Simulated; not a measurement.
# Ag3Sc3Sn3, PBE: a self-consistent calculation at fixed positions

Program: an electronic-structure code (development build), plane waves with its own PAW datasets. The cell is a crystal's, with a point defect. It was generated, and needn't be a real material.

## Input

Lengths are in Å, energies in eV and positions fractional. Keys for the starting density, mixing and convergence are left out.

```yaml
crystal:
  lattice:
    - [3.55316, 6.198843, -0.038781]
    - [-3.546166, 6.194805, -0.000292]
    - [-0.023581, -0.013821, 4.313874]
  atoms:
    - { symbol: Ag, position: [0.562283, 0.452264, 0.547485] }
    - { symbol: Sc, position: [0.444836, 0.001931, 0.512612] }
    - { symbol: Sc, position: [0.986109, 0.578527, 0.470833] }
    - { symbol: Sc, position: [0.233543, 0.755237, 0.95857] }
    - { symbol: Ag, position: [0.759796, 0.001403, 0.02109] }
    - { symbol: Ag, position: [0.973239, 0.285235, 0.00214] }
    - { symbol: Sn, position: [0.663995, 0.64589, 0.012192] }
    - { symbol: Sn, position: [0.314927, 0.32114, 0.034485] }
    - { symbol: Sn, position: [0.007769, 0.996741, 0.485918] }
kpoints:
  mp_grid: { grid: [3, 3, 4], shift: [0.5, 0.0, 0.0] }
magnetization:
  spin_polarized: false
scf:
  occupations: { method: fermi_dirac }
  lower_state_search: "off"
hamiltonian:
  pseudopotentials: { kind: paw }
  xc: pbe
basis:
  ecutwfc: 420
```

## Result

- Free energy: -47253.3179 eV per cell, -5250.3687 eV per atom (its zero depends on the PAW datasets)
- Energy extrapolated to zero smearing: -47253.2501 eV per cell
- Valence electrons: 132
- k-points at the start of the run: 19
- Spin: not polarised

Electrons near each atom are the smooth valence density's integral over a sphere (radii in Å: Ag 1.40, Sc 1.40, Sn 1.40). The spheres may overlap, only waves up to 11 Å⁻¹ are summed, and the values aren't ionic charges.

| Atom | Electrons |
|---|---|
| Ag 1 | 18.01 |
| Sc 2 | 9.45 |
| Sc 3 | 9.50 |
| Sc 4 | 9.70 |
| Ag 5 | 18.17 |
| Ag 6 | 18.34 |
| Sn 7 | 12.61 |
| Sn 8 | 12.51 |
| Sn 9 | 12.51 |

Long-wave Fourier components of the smooth valence density, as the integral over the cell of the density times exp(-iG·r), in electrons:

| h k l | d, Å | Re | Im |
|---|---|---|---|
| 1 1 0 | 6.197 | 8.93 | -2.73 |
| 1 0 0 | 6.163 | 4.64 | 13.4 |
| 0 1 0 | 6.157 | -2.07 | -9.19 |
| 0 0 1 | 4.314 | 18.1 | -0.48 |
| 2 1 0 | 3.572 | 2.73 | -2.24 |
| 1 2 0 | 3.569 | -1.39 | 19.3 |
| 1 0 -1 | 3.555 | 8.64 | 11.6 |
| 1 1 -1 | 3.551 | -15.2 | -7.71 |
| 1 -1 0 | 3.550 | 14.3 | 9.28 |
| 0 1 1 | 3.543 | 2.63 | -10.7 |
| 1 1 1 | 3.530 | -8.27 | 6.97 |
| 0 1 -1 | 3.522 | 5.53 | -3.71 |
| 1 0 1 | 3.513 | 11.0 | 0.71 |
| 2 2 0 | 3.098 | 4.09 | -1.98 |

This state isn't known to be the ground state.
